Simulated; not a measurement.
# Sr2MoMgO6, r2SCAN: a self-consistent calculation at fixed positions

Program: an electronic-structure code (development build), plane waves with its own PAW datasets. The cell is strained, with displaced atoms. It was generated, and needn't be a real material.

## Input

Lengths are in Å, energies in eV and positions fractional. Keys for the starting density, mixing and convergence are left out.

```yaml
crystal:
  lattice:
    - [0.147739, 5.422519, 0.073424]
    - [5.430719, 0.149127, -0.217702]
    - [2.944742, 2.732174, -4.396267]
  atoms:
    - { symbol: Sr, position: [0.249594, 0.753637, 0.490401] }
    - { symbol: Sr, position: [0.747999, 0.255517, 0.498612] }
    - { symbol: Mo, position: [0.998214, 0.013909, 0.997128] }
    - { symbol: Mg, position: [0.490725, 0.500846, 0.001667] }
    - { symbol: O, position: [0.235211, 0.256171, 0.4982] }
    - { symbol: O, position: [0.768736, 0.766716, 0.487136] }
    - { symbol: O, position: [0.213959, 0.259028, 0.019057] }
    - { symbol: O, position: [0.77435, 0.748122, 0.992307] }
    - { symbol: O, position: [0.258468, 0.780422, 0.014534] }
    - { symbol: O, position: [0.727035, 0.224947, 0.993163] }
kpoints:
  mp_grid: { grid: [4, 4, 4], shift: [0.0, 0.5, 0.0] }
magnetization:
  spin_polarized: false
scf:
  occupations: { method: fermi_dirac }
  lower_state_search: "off"
hamiltonian:
  pseudopotentials: { kind: paw }
  xc: r2scan
basis:
  ecutwfc: 500
```

## Result

- Free energy: -17427.7470 eV per cell, -1742.7747 eV per atom (its zero depends on the PAW datasets)
- Energy extrapolated to zero smearing: -17427.7470 eV per cell
- Valence electrons: 80
- k-points at the start of the run: 32
- Spin: not polarised

Electrons near each atom are the smooth valence density's integral over a sphere (radii in Å: Sr 1.40, Mo 1.40, Mg 1.40, O 0.95). The spheres may overlap, only waves up to 11 Å⁻¹ are summed, and the values aren't ionic charges.

| Atom | Electrons |
|---|---|
| Sr 1 | 8.01 |
| Sr 2 | 8.01 |
| Mo 3 | 13.58 |
| Mg 4 | 10.01 |
| O 5 | 5.68 |
| O 6 | 5.68 |
| O 7 | 5.77 |
| O 8 | 5.73 |
| O 9 | 5.81 |
| O 10 | 5.83 |

Long-wave Fourier components of the smooth valence density, as its integral over the cell times exp(-iG·r), in electrons:

| h k l | d, Å | Re | Im |
|---|---|---|---|
| 0 1 1 | 4.753 | 3.80 | -0.57 |
| 1 0 0 | 4.647 | 4.08 | -0.35 |
| 1 0 1 | 4.527 | 0.19 | -0.17 |
| 0 1 0 | 4.434 | 3.55 | -0.84 |
| 0 0 1 | 4.313 | 15.6 | -1.50 |
| 1 1 1 | 3.940 | 14.8 | -0.50 |
| 1 -1 0 | 3.725 | 15.0 | 1.51 |
| 1 1 2 | 2.961 | 13.7 | 0.65 |
| 1 -1 -1 | 2.927 | 13.9 | 1.04 |
| 1 1 0 | 2.860 | 13.8 | 0.51 |
| 1 -1 1 | 2.723 | 13.1 | 0.69 |
| 2 0 1 | 2.707 | 13.7 | 0.72 |
| 0 2 1 | 2.707 | 13.9 | -1.07 |
| 0 1 2 | 2.624 | -0.19 | -0.18 |

This state isn't known to be the ground state.
